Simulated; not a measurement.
# RbF3V, PBE with spin-orbit coupling: a self-consistent calculation at fixed positions

Program: an electronic-structure code (development build), plane waves with its own PAW datasets. The cell matches entry 4344528 of the Crystallography Open Database, at 1.034 times its volume per atom.

## Input

Lengths are in Å, energies in eV and positions fractional. Keys for the starting density, mixing and convergence are left out.

```yaml
crystal:
  lattice:
    - [4.228508, 0.0, 0.0]
    - [0.0, 4.228508, 0.0]
    - [0.0, 0.0, 4.228508]
  atoms:
    - { symbol: Rb, position: [0.0, 0.0, 0.0] }
    - { symbol: F, position: [0.5, 0.5, 0.0] }
    - { symbol: F, position: [0.0, 0.5, 0.5] }
    - { symbol: F, position: [0.5, 0.0, 0.5] }
    - { symbol: V, position: [0.5, 0.5, 0.5], spin: 2, spin_axis: [0.0, 0.0, 1.0] }
kpoints:
  mp_grid: { grid: [4, 4, 4], shift: [0.0, 0.0, 0.0] }
magnetization:
  noncollinear: true
  spin_orbit: true
scf:
  occupations: { method: gaussian, width: 0.0135 }
hamiltonian:
  pseudopotentials: { kind: paw_fr }
  xc: pbe
basis:
  ecutwfc: 420
```

## Result

- Free energy: -8610.2062 eV per cell, -1722.0412 eV per atom (its zero depends on the PAW datasets)
- Energy extrapolated to zero smearing: -8610.2062 eV per cell
- Valence electrons: 43
- k-points at the start of the run: 18
- Spin: spinor wavefunctions
- Total spin moment of the cell: about (0.0, 0.0, 3.0) μB

Electrons near each atom are the smooth valence density's integral over a sphere (radii in Å: Rb 1.40, F 0.96, V 1.40). The spheres may overlap, only waves up to 11 Å⁻¹ are summed, and the values aren't ionic charges. The spin moments are the program's own, under a smooth weight round each atom that overlaps its neighbours', so an atom can show some of a neighbour's spin and they needn't add up to the total.

| Atom | Electrons | Spin moment (x, y, z), μB |
|---|---|---|
| Rb 1 | 7.47 | 0.00, 0.00, 0.01 |
| F 2 | 6.72 | 0.00, 0.00, 0.19 |
| F 3 | 6.72 | 0.00, 0.00, 0.19 |
| F 4 | 6.72 | 0.00, 0.00, 0.19 |
| V 5 | 12.14 | 0.00, 0.00, 2.41 |

Long-wave Fourier components of the smooth valence density, as its integral over the cell times exp(-iG·r), in electrons:

| h k l | d, Å | Re | Im |
|---|---|---|---|
| 0 0 1 | 4.229 | -10.5 | 0.00 |
| 0 1 0 | 4.229 | -10.5 | 0.00 |
| 1 0 0 | 4.229 | -10.5 | 0.00 |
| 0 1 1 | 2.990 | 7.01 | 0.00 |
| 0 1 -1 | 2.990 | 7.01 | 0.00 |
| 1 0 1 | 2.990 | 7.01 | 0.00 |
| 1 0 -1 | 2.990 | 7.01 | 0.00 |
| 1 1 0 | 2.990 | 7.01 | 0.00 |
| 1 -1 0 | 2.990 | 7.01 | 0.00 |
| 1 1 1 | 2.441 | 10.3 | 0.00 |
| 1 1 -1 | 2.441 | 10.3 | 0.00 |
| 1 -1 1 | 2.441 | 10.3 | 0.00 |
| 1 -1 -1 | 2.441 | 10.3 | 0.00 |
| 0 0 2 | 2.114 | 21.1 | 0.00 |

This state isn't known to be the ground state.
